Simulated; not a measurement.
# Cu2As2O7, a composed functional: a self-consistent calculation at fixed positions

Program: an electronic-structure code (development build), plane waves with its own PAW datasets. The cell is a slab in vacuum. It was generated, and needn't be a real material.

## Input

Lengths are in Å, energies in eV and positions fractional. Keys for the starting density, mixing and convergence are left out.

```yaml
crystal:
  lattice:
    - [5.599494, 0.0, 0.0]
    - [-1.969715, -6.330769, 0.0]
    - [0.0, 0.0, 20.10017865]
  atoms:
    - { symbol: Cu, position: [0.707221, 0.196084, 0.45880361] }
    - { symbol: Cu, position: [0.36128, 0.40397, 0.53812285] }
    - { symbol: As, position: [0.256971, 0.876386, 0.56072636] }
    - { symbol: As, position: [0.805263, 0.714087, 0.43544109] }
    - { symbol: O, position: [0.029208, 0.799031, 0.49865083] }
    - { symbol: O, position: [0.442591, 0.125512, 0.53074499] }
    - { symbol: O, position: [0.619869, 0.467041, 0.47039598] }
    - { symbol: O, position: [0.069955, 0.306689, 0.4379094] }
    - { symbol: O, position: [0.605245, 0.881248, 0.42288181] }
    - { symbol: O, position: [0.981498, 0.279259, 0.55970533] }
    - { symbol: O, position: [0.442074, 0.715938, 0.57711819] }
kpoints:
  mp_grid: { grid: [4, 3, 1], shift: [0.0, 0.0, 0.0] }
magnetization:
  spin_polarized: false
scf:
  occupations: { method: cold, width: 0.017 }
  lower_state_search: "off"
hamiltonian:
  pseudopotentials: { kind: paw }
  xc: { exchange: pbe, correlation: pbe }
efield:
  axis: 3
  dipole_correction: true
basis:
  ecutwfc: 420
```

## Result

- Free energy: -26919.6002 eV per cell, -2447.2364 eV per atom (its zero depends on the PAW datasets)
- Energy extrapolated to zero smearing: -26919.5998 eV per cell
- Valence electrons: 110
- k-points at the start of the run: 7
- Spin: not polarised

Electrons near each atom are the smooth valence density's integral over a sphere (radii in Å: Cu 1.40, As 1.40, O 0.95). The spheres may overlap, only waves up to 11 Å⁻¹ are summed, and the values aren't ionic charges.

| Atom | Electrons |
|---|---|
| Cu 1 | 18.47 |
| Cu 2 | 18.45 |
| As 3 | 15.29 |
| As 4 | 14.98 |
| O 5 | 5.81 |
| O 6 | 5.67 |
| O 7 | 5.67 |
| O 8 | 5.28 |
| O 9 | 5.55 |
| O 10 | 5.25 |
| O 11 | 5.61 |

Long-wave Fourier components of the smooth valence density, as its integral over the cell times exp(-iG·r), in electrons:

| h k l | d, Å | Re | Im |
|---|---|---|---|
| 0 0 1 | 20.100 | -103 | -0.78 |
| 0 0 2 | 10.050 | 84.2 | 1.26 |
| 0 0 3 | 6.700 | -57.3 | -1.28 |
| 0 1 0 | 6.331 | -2.02 | -5.62 |
| 0 1 1 | 6.038 | 1.95 | 6.09 |
| 0 1 -1 | 6.038 | 2.75 | 7.37 |
| 0 1 2 | 5.357 | -2.39 | -8.33 |
| 0 1 -2 | 5.357 | -4.01 | -10.8 |
| 1 0 0 | 5.347 | -14.5 | 3.19 |
| 1 0 1 | 5.167 | 32.6 | -6.74 |
| 1 0 -1 | 5.167 | -5.14 | 0.99 |
| 0 0 4 | 5.025 | 27.9 | 0.79 |
| 1 -1 0 | 4.858 | -0.51 | -2.76 |
| 1 -1 1 | 4.722 | 0.30 | 2.61 |

This state isn't known to be the ground state.
